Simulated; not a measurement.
# F6Se2Ir, LDA: a self-consistent calculation at fixed positions

Program: an electronic-structure code (development build), plane waves with its own PAW datasets. The cell is a slab in vacuum. It was generated, and needn't be a real material.

## Input

Lengths are in Å, energies in eV and positions fractional. Keys for the starting density, mixing and convergence are left out.

```yaml
crystal:
  lattice:
    - [5.051216, 0.0, 0.0]
    - [2.347861, -4.646073, 0.0]
    - [0.0, 0.0, 13.6835]
  atoms:
    - { symbol: F, position: [0.836412, 0.324972, 0.033749] }
    - { symbol: F, position: [0.332496, 0.830766, 0.034632] }
    - { symbol: F, position: [0.818903, 0.842433, 0.038016] }
    - { symbol: F, position: [0.157703, 0.664993, 0.207433] }
    - { symbol: F, position: [0.17368, 0.159427, 0.212918] }
    - { symbol: F, position: [0.683132, 0.142925, 0.215559] }
    - { symbol: Se, position: [0.665891, 0.646987, 0.195982] }
    - { symbol: Se, position: [0.341888, 0.322628, 0.054624] }
    - { symbol: Ir, position: [0.015197, 0.989081, 0.289565], spin: 1.0 }
kpoints:
  mp_grid: { grid: [4, 4, 1], shift: [0.5, 0.5, 0.0] }
magnetization:
  spin_polarized: true
scf:
  occupations: { method: fermi_dirac }
hamiltonian:
  pseudopotentials: { kind: paw }
  xc: lda
basis:
  ecutwfc: 420
```

## Result

- Free energy: -27173.2492 eV per cell, -3019.2499 eV per atom (its zero depends on the PAW datasets)
- Energy extrapolated to zero smearing: -27173.0896 eV per cell
- Valence electrons: 91
- k-points at the start of the run: 8
- Spin: collinear, with every site's spin moment under 0.01 μB

Electrons near each atom are the smooth valence density's integral over a sphere (radii in Å: F 0.96, Se 1.40, Ir 1.40). The spheres may overlap, only waves up to 11 Å⁻¹ are summed, and the values aren't ionic charges.

| Atom | Electrons |
|---|---|
| F 1 | 6.47 |
| F 2 | 6.46 |
| F 3 | 6.45 |
| F 4 | 6.66 |
| F 5 | 6.75 |
| F 6 | 6.72 |
| Se 7 | 14.37 |
| Se 8 | 14.12 |
| Ir 9 | 16.59 |

Long-wave Fourier components of the smooth valence density, as its integral over the cell times exp(-iG·r), in electrons:

| h k l | d, Å | Re | Im |
|---|---|---|---|
| 0 0 1 | 13.684 | 41.2 | -60.5 |
| 0 0 2 | 6.842 | -12.8 | -29.0 |
| 0 1 0 | 4.646 | 7.24 | 0.16 |
| 0 0 3 | 4.561 | 6.92 | 7.87 |
| 1 0 0 | 4.508 | 5.83 | -0.15 |
| 0 1 1 | 4.399 | -3.43 | -11.3 |
| 0 1 -1 | 4.399 | -9.90 | 4.61 |
| 1 1 0 | 4.366 | 7.05 | -1.01 |
| 1 0 1 | 4.282 | -5.86 | -9.87 |
| 1 0 -1 | 4.282 | -10.1 | 6.00 |
| 1 1 1 | 4.159 | -10.1 | -5.82 |
| 1 1 -1 | 4.159 | -3.64 | 10.7 |
| 0 1 2 | 3.844 | -9.71 | 2.55 |
| 0 1 -2 | 3.844 | -8.81 | -18.5 |

This state isn't known to be the ground state.
